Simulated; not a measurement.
# Ga4, HSE06 with spin-orbit coupling: a self-consistent calculation at fixed positions

Program: an electronic-structure code (development build), plane waves with its own PAW datasets. The cell is a known structure type with other elements put in, then strained and with its atoms displaced. It was generated, and needn't be a real material.

## Input

Lengths are in Å, energies in eV and positions fractional. Keys for the starting density, mixing and convergence are left out.

```yaml
crystal:
  lattice:
    - [0.002746, 3.292675, 3.287376]
    - [3.28407, 0.013224, 3.276898]
    - [3.281342, 3.27947, 0.015952]
  atoms:
    - { symbol: Ga, position: [0.464945, 0.495557, 0.519728] }
    - { symbol: Ga, position: [0.715874, 0.723769, 0.807661] }
    - { symbol: Ga, position: [0.041581, 0.038604, 0.993064] }
    - { symbol: Ga, position: [0.272154, 0.318973, 0.219052] }
kpoints:
  mp_grid: { grid: [3, 3, 3], shift: [0, 0, 0] }
magnetization:
  noncollinear: true
  spin_orbit: true
scf:
  occupations: { method: fermi_dirac, width: 0.1128 }
hamiltonian:
  pseudopotentials: { kind: paw_fr }
  xc: hse06
basis:
  ecutwfc: 420
```

## Result

The hybrid ran on the mesh above. Its free energy and density were then corrected to a 5×5×5 mesh, by adding the change that a PBE run showed between the two meshes.

- Free energy: -15130.8855 eV per cell, -3782.7214 eV per atom (its zero depends on the PAW datasets)
- Valence electrons: 52
- k-points at the start of the run: 14
- Spin: spinor wavefunctions, with every site's spin moment under 0.01 μB

Electrons near each atom are the smooth valence density's integral over a sphere (radii in Å: Ga 1.40). The spheres may overlap, only waves up to 11 Å⁻¹ are summed, and the values aren't ionic charges.

| Atom | Electrons |
|---|---|
| Ga 1 | 12.00 |
| Ga 2 | 12.03 |
| Ga 3 | 12.00 |
| Ga 4 | 12.01 |

Long-wave Fourier components of the smooth valence density, as its integral over the cell times exp(-iG·r), in electrons:

| h k l | d, Å | Re | Im |
|---|---|---|---|
| 1 1 1 | 3.798 | 2.95 | -6.49 |
| 1 0 0 | 3.793 | -3.67 | -4.98 |
| 0 1 0 | 3.777 | -6.22 | -1.91 |
| 0 0 1 | 3.773 | 5.62 | 1.23 |
| 0 1 1 | 3.281 | 0.22 | 1.33 |
| 1 0 1 | 3.279 | -0.15 | -0.26 |
| 1 1 0 | 3.274 | 0.71 | -0.62 |
| 2 1 1 | 2.326 | 27.3 | -4.55 |
| 1 2 1 | 2.320 | 26.4 | -8.02 |
| 1 -1 0 | 2.320 | 30.4 | 3.96 |
| 1 1 2 | 2.320 | 29.6 | -7.15 |
| 1 0 -1 | 2.316 | 28.3 | 1.97 |
| 0 1 -1 | 2.308 | 27.9 | -1.66 |
| 2 1 2 | 1.982 | -2.59 | -5.50 |

This state isn't known to be the ground state.
